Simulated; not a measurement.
# Pb2Ta2O6, r2SCANh: a self-consistent calculation at fixed positions

Program: an electronic-structure code (development build), plane waves with its own PAW datasets. The cell is a known structure type with other elements put in, at an estimated volume. It was generated, and needn't be a real material.

## Input

Lengths are in Å, energies in eV and positions fractional. Keys for the starting density, mixing and convergence are left out.

```yaml
crystal:
  lattice:
    - [2.892209, 5.009448, 0.0]
    - [-2.892209, 5.009448, 0.0]
    - [0.0, -3.339632, 5.156292]
  atoms:
    - { symbol: Pb, position: [0.2808, 0.2808, 0.8424] }
    - { symbol: Pb, position: [0.7808, 0.7808, 0.3424] }
    - { symbol: Ta, position: [0.0009, 0.0009, 0.0027] }
    - { symbol: Ta, position: [0.5009, 0.5009, 0.5027] }
    - { symbol: O, position: [0.11927, 0.3637, 0.2094] }
    - { symbol: O, position: [0.72643, 0.11927, 0.2094] }
    - { symbol: O, position: [0.3637, 0.72643, 0.2094] }
    - { symbol: O, position: [0.22643, 0.8637, 0.7094] }
    - { symbol: O, position: [0.8637, 0.61927, 0.7094] }
    - { symbol: O, position: [0.61927, 0.22643, 0.7094] }
kpoints:
  mp_grid: { grid: [2, 2, 2], shift: [0, 0, 0] }
magnetization:
  spin_polarized: false
scf:
  occupations: { method: fermi_dirac, width: 0.0514 }
hamiltonian:
  pseudopotentials: { kind: paw }
  xc: r2scanh
basis:
  ecutwfc: 500
```

## Result

The hybrid ran on the mesh above. Its free energy and density were then corrected to a 4×4×4 mesh, by adding the change that an r2SCAN run showed between the two meshes.

- Free energy: -47135.7630 eV per cell, -4713.5763 eV per atom (its zero depends on the PAW datasets)
- Valence electrons: 90
- k-points at the start of the run: 4
- Spin: not polarised

Electrons near each atom are the smooth valence density's integral over a sphere (radii in Å: Pb 1.40, Ta 1.40, O 0.95). The spheres may overlap, only waves up to 11 Å⁻¹ are summed, and the values aren't ionic charges.

| Atom | Electrons |
|---|---|
| Pb 1 | 12.00 |
| Pb 2 | 12.00 |
| Ta 3 | 10.87 |
| Ta 4 | 10.87 |
| O 5 | 5.68 |
| O 6 | 5.68 |
| O 7 | 5.68 |
| O 8 | 5.68 |
| O 9 | 5.68 |
| O 10 | 5.68 |

Long-wave Fourier components of the smooth valence density, as its integral over the cell times exp(-iG·r), in electrons:

| h k l | d, Å | Re | Im |
|---|---|---|---|
| 0 1 -1 | 4.205 | 3.52 | -9.08 |
| 1 0 -1 | 4.205 | 3.52 | -9.08 |
| 1 1 0 | 4.205 | 3.52 | 9.08 |
| 0 1 1 | 3.061 | 19.8 | -11.5 |
| 1 0 1 | 3.061 | 19.8 | -11.5 |
| 1 1 -2 | 3.061 | 19.8 | 11.5 |
| 1 2 -1 | 2.892 | 14.4 | 0.00 |
| 1 -1 0 | 2.892 | 14.4 | 0.00 |
| 2 1 -1 | 2.892 | 14.4 | 0.00 |
| 0 0 2 | 2.578 | -15.5 | -0.54 |
| 1 2 0 | 2.522 | 18.2 | 4.79 |
| 1 2 -2 | 2.522 | -18.2 | 4.79 |
| 1 -1 1 | 2.522 | 18.2 | 4.79 |
| 1 -1 -1 | 2.522 | -18.2 | 4.79 |

This state isn't known to be the ground state.
